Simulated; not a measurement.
# GeRbI3, a composed functional: a self-consistent calculation at fixed positions

Program: an electronic-structure code (development build), plane waves with its own PAW datasets. The cell is strained, with displaced atoms. It was generated, and needn't be a real material.

## Input

Lengths are in Å, energies in eV and positions fractional. Keys for the starting density, mixing and convergence are left out.

```yaml
crystal:
  lattice:
    - [5.899794, 0.006833, -0.000449]
    - [0.006833, 5.903226, 0.005707]
    - [-0.000449, 0.005707, 5.909983]
  atoms:
    - { symbol: Ge, position: [0.960616, 0.038045, 0.02307] }
    - { symbol: Rb, position: [0.510462, 0.517418, 0.50472] }
    - { symbol: I, position: [0.540141, 0.948557, 0.003916] }
    - { symbol: I, position: [0.978413, 0.512126, 0.990652] }
    - { symbol: I, position: [0.001782, 0.030005, 0.552046] }
kpoints:
  mp_grid: { grid: [3, 3, 3], shift: [0.0, 0.0, 0.0] }
magnetization:
  spin_polarized: false
scf:
  occupations: { method: fermi_dirac }
  lower_state_search: "off"
hamiltonian:
  pseudopotentials: { kind: paw }
  xc: { exchange: r2scan, correlation: pbesol }
basis:
  ecutwfc: 500
```

## Result

- Free energy: -30210.4514 eV per cell, -6042.0903 eV per atom (its zero depends on the PAW datasets)
- Energy extrapolated to zero smearing: -30210.4514 eV per cell
- Valence electrons: 74
- k-points at the start of the run: 14
- Spin: not polarised

Electrons near each atom are the smooth valence density's integral over a sphere (radii in Å: Ge 1.40, Rb 1.40, I 1.40). The spheres may overlap, only waves up to 11 Å⁻¹ are summed, and the values aren't ionic charges.

| Atom | Electrons |
|---|---|
| Ge 1 | 12.66 |
| Rb 2 | 7.44 |
| I 3 | 15.17 |
| I 4 | 15.12 |
| I 5 | 15.11 |

Long-wave Fourier components of the smooth valence density, as the integral over the cell of the density times exp(-iG·r), in electrons:

| h k l | d, Å | Re | Im |
|---|---|---|---|
| 0 0 1 | 5.910 | 20.6 | 3.62 |
| 0 1 0 | 5.903 | 18.7 | 0.86 |
| 1 0 0 | 5.900 | 20.0 | 8.91 |
| 0 1 1 | 4.181 | 4.29 | 5.25 |
| 1 1 0 | 4.178 | 3.73 | -5.13 |
| 1 0 -1 | 4.176 | 4.14 | 3.93 |
| 1 0 1 | 4.175 | 4.93 | 10.7 |
| 0 1 -1 | 4.173 | 3.43 | 2.79 |
| 1 -1 0 | 4.168 | 4.94 | 11.9 |
| 1 1 1 | 3.413 | -26.6 | 3.38 |
| 1 1 -1 | 3.409 | -28.1 | -0.24 |
| 1 -1 -1 | 3.409 | -26.9 | 4.40 |
| 1 -1 1 | 3.404 | -26.2 | 8.32 |
| 0 0 2 | 2.955 | 41.0 | -8.45 |

This state isn't known to be the ground state.
